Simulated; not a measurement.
# HgCs4SnRb2, PBEsol with spin-orbit coupling: a self-consistent calculation at fixed positions

Program: an electronic-structure code (development build), plane waves with its own PAW datasets. The cell is a known structure type with other elements put in, at an estimated volume. It was generated, and needn't be a real material.

## Input

Lengths are in Å, energies in eV and positions fractional. Keys for the starting density, mixing and convergence are left out.

```yaml
crystal:
  lattice:
    - [-4.591013, 4.591013, 3.850983]
    - [4.591013, -4.591013, 3.850983]
    - [4.591013, 4.591013, -3.850983]
  atoms:
    - { symbol: Hg, position: [0.0, 0.0, 0.0] }
    - { symbol: Cs, position: [0.4297, 0.4297, 0.3422] }
    - { symbol: Cs, position: [0.5703, 0.9125, 0.0] }
    - { symbol: Cs, position: [0.0875, 0.0875, 0.6578] }
    - { symbol: Cs, position: [0.9125, 0.5703, 0.0] }
    - { symbol: Sn, position: [0.5, 0.5, 0.0] }
    - { symbol: Rb, position: [0.0, 0.5, 0.5] }
    - { symbol: Rb, position: [0.5, 0.0, 0.5] }
kpoints:
  mp_grid: { grid: [3, 3, 3], shift: [0.0, 0.0, 0.0] }
magnetization:
  noncollinear: true
  spin_orbit: true
scf:
  occupations: { method: fermi_dirac }
hamiltonian:
  pseudopotentials: { kind: paw_fr }
  xc: pbesol
basis:
  ecutwfc: 420
```

## Result

- Free energy: -48449.0577 eV per cell, -6056.1322 eV per atom (its zero depends on the PAW datasets)
- Energy extrapolated to zero smearing: -48448.9610 eV per cell
- Valence electrons: 88
- k-points at the start of the run: 27 (the crystal's symmetry wasn't imposed)
- Spin: spinor wavefunctions, with every site's spin moment under 0.01 μB

Electrons near each atom are the smooth valence density's integral over a sphere (radii in Å: Hg 1.40, Cs 1.40, Sn 1.40, Rb 1.40). The spheres may overlap, only waves up to 11 Å⁻¹ are summed, and the values aren't ionic charges.

| Atom | Electrons |
|---|---|
| Hg 1 | 18.71 |
| Cs 2 | 6.77 |
| Cs 3 | 6.77 |
| Cs 4 | 6.77 |
| Cs 5 | 6.77 |
| Sn 6 | 12.47 |
| Rb 7 | 7.47 |
| Rb 8 | 7.47 |

Long-wave Fourier components of the smooth valence density, as its integral over the cell times exp(-iG·r), in electrons:

| h k l | d, Å | Re | Im |
|---|---|---|---|
| 0 0 1 | 6.493 | 22.2 | 0.00 |
| 1 -1 0 | 6.493 | 22.2 | 0.00 |
| 0 1 0 | 5.901 | 4.80 | 0.00 |
| 0 1 -1 | 5.901 | 4.80 | 0.00 |
| 1 0 0 | 5.901 | 4.80 | 0.00 |
| 1 0 -1 | 5.901 | 4.80 | 0.00 |
| 1 -1 1 | 4.591 | 27.4 | 0.00 |
| 1 -1 -1 | 4.591 | 27.4 | 0.00 |
| 1 1 -1 | 3.851 | 17.7 | 0.00 |
| 0 1 1 | 3.623 | 5.11 | 11.8 |
| 0 1 -2 | 3.623 | 5.11 | 11.8 |
| 1 0 1 | 3.623 | 5.11 | 11.8 |
| 1 0 -2 | 3.623 | 5.11 | 11.8 |
| 1 -2 0 | 3.623 | 5.11 | 11.8 |

This state isn't known to be the ground state.
